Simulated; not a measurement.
# LiNi2In9, r2SCAN: a self-consistent calculation at fixed positions

Program: an electronic-structure code (development build), plane waves with its own PAW datasets. The cell is a known structure type with other elements put in, at an estimated volume. It was generated, and needn't be a real material.

## Input

Lengths are in Å, energies in eV and positions fractional. Keys for the starting density, mixing and convergence are left out.

```yaml
crystal:
  lattice:
    - [4.25972462, 7.37805744, 0.0]
    - [-4.25972462, 7.37805744, 0.0]
    - [0.0, 0.0, 4.10685629]
  atoms:
    - { symbol: Li, position: [0.0, 0.0, 0.0] }
    - { symbol: Ni, position: [0.3333, 0.3334, 0.0] }
    - { symbol: Ni, position: [0.6666, 0.6667, 0.0] }
    - { symbol: In, position: [0.20837, 0.20837, 0.5] }
    - { symbol: In, position: [0.79163, 0.41674, 0.5] }
    - { symbol: In, position: [0.58326, 0.20837, 0.5] }
    - { symbol: In, position: [0.79163, 0.79163, 0.5] }
    - { symbol: In, position: [0.20837, 0.58326, 0.5] }
    - { symbol: In, position: [0.41674, 0.79163, 0.5] }
    - { symbol: In, position: [0.0, 0.5, 0.0] }
    - { symbol: In, position: [0.5, 0.5, 0.0] }
    - { symbol: In, position: [0.5, 0.0, 0.0] }
kpoints:
  mp_grid: { grid: [3, 3, 5], shift: [0.0, 0.0, 0.5] }
magnetization:
  spin_polarized: false
scf:
  occupations: { method: fermi_dirac }
  lower_state_search: "off"
hamiltonian:
  pseudopotentials: { kind: paw }
  xc: r2scan
basis:
  ecutwfc: 500
```

## Result

- Free energy: -62402.9063 eV per cell, -5200.2422 eV per atom (its zero depends on the PAW datasets)
- Energy extrapolated to zero smearing: -62402.8275 eV per cell
- Valence electrons: 156
- k-points at the start of the run: 12
- Spin: not polarised

Electrons near each atom are the smooth valence density's integral over a sphere (radii in Å: Li 1.40, Ni 1.38, In 1.40). The spheres may overlap, only waves up to 11 Å⁻¹ are summed, and the values aren't ionic charges.

| Atom | Electrons |
|---|---|
| Li 1 | 2.19 |
| Ni 2 | 17.96 |
| Ni 3 | 17.96 |
| In 4 | 11.54 |
| In 5 | 11.53 |
| In 6 | 11.53 |
| In 7 | 11.54 |
| In 8 | 11.53 |
| In 9 | 11.53 |
| In 10 | 11.71 |
| In 11 | 11.71 |
| In 12 | 11.71 |

Long-wave Fourier components of the smooth valence density, as its integral over the cell times exp(-iG·r), in electrons:

| h k l | d, Å | Re | Im |
|---|---|---|---|
| 0 1 0 | 7.378 | -34.4 | 0.01 |
| 1 0 0 | 7.378 | -34.4 | -0.01 |
| 1 1 0 | 7.378 | -34.4 | 0.00 |
| 1 -1 0 | 4.260 | 15.6 | 0.02 |
| 1 2 0 | 4.260 | 15.6 | -0.01 |
| 2 1 0 | 4.260 | 15.6 | 0.01 |
| 0 0 1 | 4.107 | 4.38 | 0.00 |
| 0 2 0 | 3.689 | -8.32 | 0.01 |
| 2 0 0 | 3.689 | -8.32 | -0.01 |
| 2 2 0 | 3.689 | -8.33 | 0.00 |
| 0 1 1 | 3.588 | -15.6 | 0.00 |
| 0 1 -1 | 3.588 | -15.6 | 0.00 |
| 1 0 1 | 3.588 | -15.6 | 0.00 |
| 1 0 -1 | 3.588 | -15.6 | 0.00 |

This state isn't known to be the ground state.
